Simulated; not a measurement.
# Co2La2Se, a composed functional: a self-consistent calculation at fixed positions

Program: an electronic-structure code (development build), plane waves with its own PAW datasets. The cell is a known structure type with other elements put in, at an estimated volume. It was generated, and needn't be a real material.

## Input

Lengths are in Å, energies in eV and positions fractional. Keys for the starting density, mixing and convergence are left out.

```yaml
crystal:
  lattice:
    - [4.211826, 0.0, 0.0]
    - [-2.105913, 3.647552, 0.0]
    - [0.0, 0.0, 7.218044]
  atoms:
    - { symbol: Co, position: [0.6667, 0.3333, 0.6287], spin: 3.0 }
    - { symbol: Co, position: [0.3333, 0.6667, 0.3713], spin: 3.0 }
    - { symbol: La, position: [0.66667, 0.33333, 0.27929] }
    - { symbol: La, position: [0.33333, 0.66667, 0.72071] }
    - { symbol: Se, position: [0.0, 0.0, 0.0] }
kpoints:
  mp_grid: { grid: [5, 5, 3], shift: [0, 0, 0] }
magnetization:
  spin_polarized: true
scf:
  occupations: { method: fermi_dirac }
hamiltonian:
  pseudopotentials: { kind: paw }
  xc:
    exchange: hjs_pbesol
    correlation: pbesol
    exx: { coeff: 0.169, omega: 0.213 }
basis:
  ecutwfc: 420
```

## Result

- Free energy: -27989.2215 eV per cell, -5597.8443 eV per atom (its zero depends on the PAW datasets)
- Energy extrapolated to zero smearing: -27989.1704 eV per cell
- Valence electrons: 72
- k-points at the start of the run: 24
- Spin: collinear, with every site's spin moment under 0.01 μB

Electrons near each atom are the smooth valence density's integral over a sphere (radii in Å: Co 1.39, La 1.40, Se 1.40). The spheres may overlap, only waves up to 11 Å⁻¹ are summed, and the values aren't ionic charges.

| Atom | Electrons |
|---|---|
| Co 1 | 17.02 |
| Co 2 | 17.02 |
| La 3 | 8.56 |
| La 4 | 8.56 |
| Se 5 | 15.05 |

Long-wave Fourier components of the smooth valence density, as its integral over the cell times exp(-iG·r), in electrons:

| h k l | d, Å | Re | Im |
|---|---|---|---|
| 0 0 1 | 7.218 | -10.7 | 0.00 |
| 0 1 0 | 3.648 | -6.98 | 0.00 |
| 1 0 0 | 3.648 | -6.98 | 0.00 |
| 1 -1 0 | 3.647 | -7.00 | 0.00 |
| 0 0 2 | 3.609 | 1.20 | 0.00 |
| 0 1 1 | 3.256 | 30.3 | 0.00 |
| 0 1 -1 | 3.256 | 12.7 | 0.00 |
| 1 0 1 | 3.256 | 12.7 | 0.00 |
| 1 0 -1 | 3.256 | 30.3 | 0.00 |
| 1 -1 1 | 3.256 | 30.3 | 0.00 |
| 1 -1 -1 | 3.256 | 12.7 | 0.00 |
| 0 1 2 | 2.566 | -5.28 | 0.00 |
| 0 1 -2 | 2.566 | 31.3 | 0.00 |
| 1 0 2 | 2.566 | 31.3 | 0.00 |

This state isn't known to be the ground state.
